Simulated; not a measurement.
# Ge2SmRh2, PBEsol: a self-consistent calculation at fixed positions

Program: an electronic-structure code (development build), plane waves with its own PAW datasets. The cell is a crystal's, with a point defect. It was generated, and needn't be a real material.

## Input

Lengths are in Å, energies in eV and positions fractional. Keys for the starting density, mixing and convergence are left out.

```yaml
crystal:
  lattice:
    - [0.021909, 4.196092, 0.022812]
    - [4.198691, 0.021909, -0.003534]
    - [2.114748, 2.080286, -5.202432]
  atoms:
    - { symbol: Ge, position: [0.36252, 0.381098, 0.260239] }
    - { symbol: Ge, position: [0.634173, 0.586279, 0.718504] }
    - { symbol: Sm, position: [0.995513, 0.015505, 0.997563] }
    - { symbol: Rh, position: [0.777271, 0.250241, 0.483616] }
    - { symbol: Rh, position: [0.237796, 0.773232, 0.50659] }
kpoints:
  mp_grid: { grid: [5, 5, 4], shift: [0.5, 0.5, 0.0] }
magnetization:
  spin_polarized: false
scf:
  occupations: { method: gaussian, width: 0.0306 }
  lower_state_search: "off"
hamiltonian:
  pseudopotentials: { kind: paw }
  xc: pbesol
basis:
  ecutwfc: 420
```

## Result

- Free energy: -29328.1971 eV per cell, -5865.6394 eV per atom (its zero depends on the PAW datasets)
- Energy extrapolated to zero smearing: -29328.1740 eV per cell
- Valence electrons: 78
- k-points at the start of the run: 51
- Spin: not polarised

Electrons near each atom are the smooth valence density's integral over a sphere (radii in Å: Ge 1.40, Sm 1.40, Rh 1.40). The spheres may overlap, only waves up to 11 Å⁻¹ are summed, and the values aren't ionic charges.

| Atom | Electrons |
|---|---|
| Ge 1 | 13.39 |
| Ge 2 | 13.46 |
| Sm 3 | 13.65 |
| Rh 4 | 16.55 |
| Rh 5 | 16.48 |

Long-wave Fourier components of the smooth valence density, as its integral over the cell times exp(-iG·r), in electrons:

| h k l | d, Å | Re | Im |
|---|---|---|---|
| 0 0 1 | 5.212 | -19.4 | -0.90 |
| 1 0 0 | 3.907 | -0.53 | 0.00 |
| 0 1 1 | 3.897 | -3.65 | -2.55 |
| 0 1 0 | 3.892 | -4.98 | -3.00 |
| 1 0 1 | 3.878 | -5.11 | -0.62 |
| 1 1 1 | 2.983 | 5.86 | 4.87 |
| 1 -1 0 | 2.952 | 6.31 | -1.22 |
| 1 0 -1 | 2.691 | 19.0 | -0.46 |
| 0 1 2 | 2.679 | 28.1 | 3.34 |
| 0 1 -1 | 2.675 | 20.2 | -0.42 |
| 1 0 2 | 2.662 | 22.0 | 2.59 |
| 0 0 2 | 2.606 | 8.75 | -0.93 |
| 1 1 0 | 2.596 | 27.1 | -2.65 |
| 1 1 2 | 2.582 | 20.1 | -2.84 |

This state isn't known to be the ground state.
